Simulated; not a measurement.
# IrS2Tl, LDA +U with spin-orbit coupling: a self-consistent calculation at fixed positions

Program: an electronic-structure code (development build), plane waves with its own PAW datasets. The cell is a known structure type with other elements put in, then strained and with its atoms displaced. It was generated, and needn't be a real material.

## Input

Lengths are in Å, energies in eV and positions fractional. Keys for the starting density, mixing and convergence are left out.

```yaml
crystal:
  lattice:
    - [1.890543, 3.353421, -0.008927]
    - [-2.006935, 3.42062, -0.053221]
    - [-1.884359, 1.094738, 7.311234]
  atoms:
    - { symbol: Ir, position: [0.02965, 0.007982, 0.004002], spin: 1, spin_axis: [-0.247, 0.14349, 0.95833] }
    - { symbol: S, position: [0.313327, 0.358247, 0.803043] }
    - { symbol: S, position: [0.692428, 0.531415, 0.233886] }
    - { symbol: Tl, position: [0.427668, 0.990192, 0.499229] }
kpoints:
  mp_grid: { grid: [6, 6, 3], shift: [0.0, 0.5, 0.0] }
magnetization:
  noncollinear: true
  spin_orbit: true
scf:
  occupations: { method: methfessel_paxton, width: 0.1618 }
hamiltonian:
  pseudopotentials: { kind: paw_fr }
  xc: lda
  hubbard:
    projectors: all-electron-ortho-atomic
    sites: [{ species: Ir, l: d, u: 2.95, j: 0.8 }]
basis:
  ecutwfc: 420
```

## Result

- Free energy: -24610.8609 eV per cell, -6152.7152 eV per atom (its zero depends on the PAW datasets)
- Energy extrapolated to zero smearing: -24610.8620 eV per cell
- Valence electrons: 42
- k-points at the start of the run: 108
- Spin: spinor wavefunctions
- Total spin moment of the cell: about (0.0, 0.0, 0.0) μB

Electrons near each atom are the smooth valence density's integral over a sphere (radii in Å: Ir 1.40, S 1.32, Tl 1.40). The spheres may overlap, only waves up to 11 Å⁻¹ are summed, and the values aren't ionic charges. The spin moments are the program's own, under a smooth weight round each atom that overlaps its neighbours', so an atom can show some of a neighbour's spin and they needn't add up to the total.

| Atom | Electrons | Spin moment (x, y, z), μB |
|---|---|---|
| Ir 1 | 15.47 | 0.01, 0.00, 0.01 |
| S 2 | 5.13 | 0.00, 0.01, -0.01 |
| S 3 | 5.10 | -0.02, 0.01, -0.01 |
| Tl 4 | 11.19 | 0.00, 0.00, 0.00 |

Eigenvalues of the Hubbard occupation matrices (spin and orbital together):

- Ir 1 5d: 0.40 0.46 0.50 0.51 0.96 0.97 0.98 0.98 0.98 0.98

Long-wave Fourier components of the smooth valence density, as its integral over the cell times exp(-iG·r), in electrons:

| h k l | d, Å | Re | Im |
|---|---|---|---|
| 0 0 1 | 7.341 | 6.20 | -0.71 |
| 0 0 2 | 3.671 | 13.8 | 0.94 |
| 0 1 1 | 3.372 | 5.08 | -0.87 |
| 1 1 0 | 3.355 | 2.93 | -6.68 |
| 0 1 0 | 3.299 | 13.5 | -1.80 |
| 1 0 0 | 3.295 | 1.52 | -5.27 |
| 1 1 1 | 3.220 | 11.0 | -0.27 |
| 1 0 -1 | 3.176 | 11.4 | 0.94 |
| 1 1 -1 | 2.907 | 19.2 | 3.15 |
| 0 1 2 | 2.873 | 20.5 | 0.02 |
| 1 0 1 | 2.861 | 18.9 | 0.42 |
| 0 1 -1 | 2.743 | 0.15 | -1.98 |
| 1 1 2 | 2.661 | 2.10 | -5.60 |
| 1 0 -2 | 2.642 | 3.01 | -3.82 |

This state isn't known to be the ground state.
